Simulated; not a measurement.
# Cd3Tm, PBE: a self-consistent calculation at fixed positions

Program: an electronic-structure code (development build), plane waves with its own PAW datasets. The cell is a known structure type with other elements put in, then strained and with its atoms displaced. It was generated, and needn't be a real material.

## Input

Lengths are in Å, energies in eV and positions fractional. Keys for the starting density, mixing and convergence are left out.

```yaml
crystal:
  lattice:
    - [4.365676, 0.048491, 0.029566]
    - [0.048491, 4.410364, 0.01535]
    - [0.028842, 0.014974, 4.409603]
  atoms:
    - { symbol: Cd, position: [0.965516, 0.50738, 0.454505] }
    - { symbol: Cd, position: [0.530752, 0.044453, 0.489057] }
    - { symbol: Cd, position: [0.462186, 0.427634, 0.973556] }
    - { symbol: Tm, position: [0.012449, 0.047148, 0.976234] }
kpoints:
  mp_grid: { grid: [4, 4, 4], shift: [0.0, 0.5, 0.5] }
magnetization:
  spin_polarized: false
scf:
  occupations: { method: fermi_dirac }
  lower_state_search: "off"
hamiltonian:
  pseudopotentials: { kind: paw }
  xc: pbe
basis:
  ecutwfc: 420
```

## Result

- Free energy: -37674.3950 eV per cell, -9418.5988 eV per atom (its zero depends on the PAW datasets)
- Energy extrapolated to zero smearing: -37674.1948 eV per cell
- Valence electrons: 83
- k-points at the start of the run: 32
- Spin: not polarised

Electrons near each atom are the smooth valence density's integral over a sphere (radii in Å: Cd 1.40, Tm 1.40). The spheres may overlap, only waves up to 11 Å⁻¹ are summed, and the values aren't ionic charges.

| Atom | Electrons |
|---|---|
| Cd 1 | 18.86 |
| Cd 2 | 18.94 |
| Cd 3 | 18.97 |
| Tm 4 | 21.03 |

Long-wave Fourier components of the smooth valence density, as its integral over the cell times exp(-iG·r), in electrons:

| h k l | d, Å | Re | Im |
|---|---|---|---|
| 0 1 0 | 4.410 | 2.65 | -16.5 |
| 0 0 1 | 4.409 | 2.70 | -0.24 |
| 1 0 0 | 4.365 | 2.74 | 1.33 |
| 1 1 0 | 3.137 | -0.34 | 6.90 |
| 0 1 1 | 3.128 | 4.65 | -4.27 |
| 1 0 1 | 3.123 | 4.98 | -12.7 |
| 0 1 -1 | 3.108 | 1.38 | -10.7 |
| 1 0 -1 | 3.082 | 1.49 | -7.19 |
| 1 -1 0 | 3.068 | 2.10 | -4.17 |
| 1 1 1 | 2.573 | 43.4 | 6.42 |
| 1 1 -1 | 2.539 | 44.3 | -8.58 |
| 1 -1 1 | 2.524 | 46.5 | 12.4 |
| 1 -1 -1 | 2.513 | 48.3 | -3.50 |
| 0 2 0 | 2.205 | 35.8 | -5.45 |

This state isn't known to be the ground state.
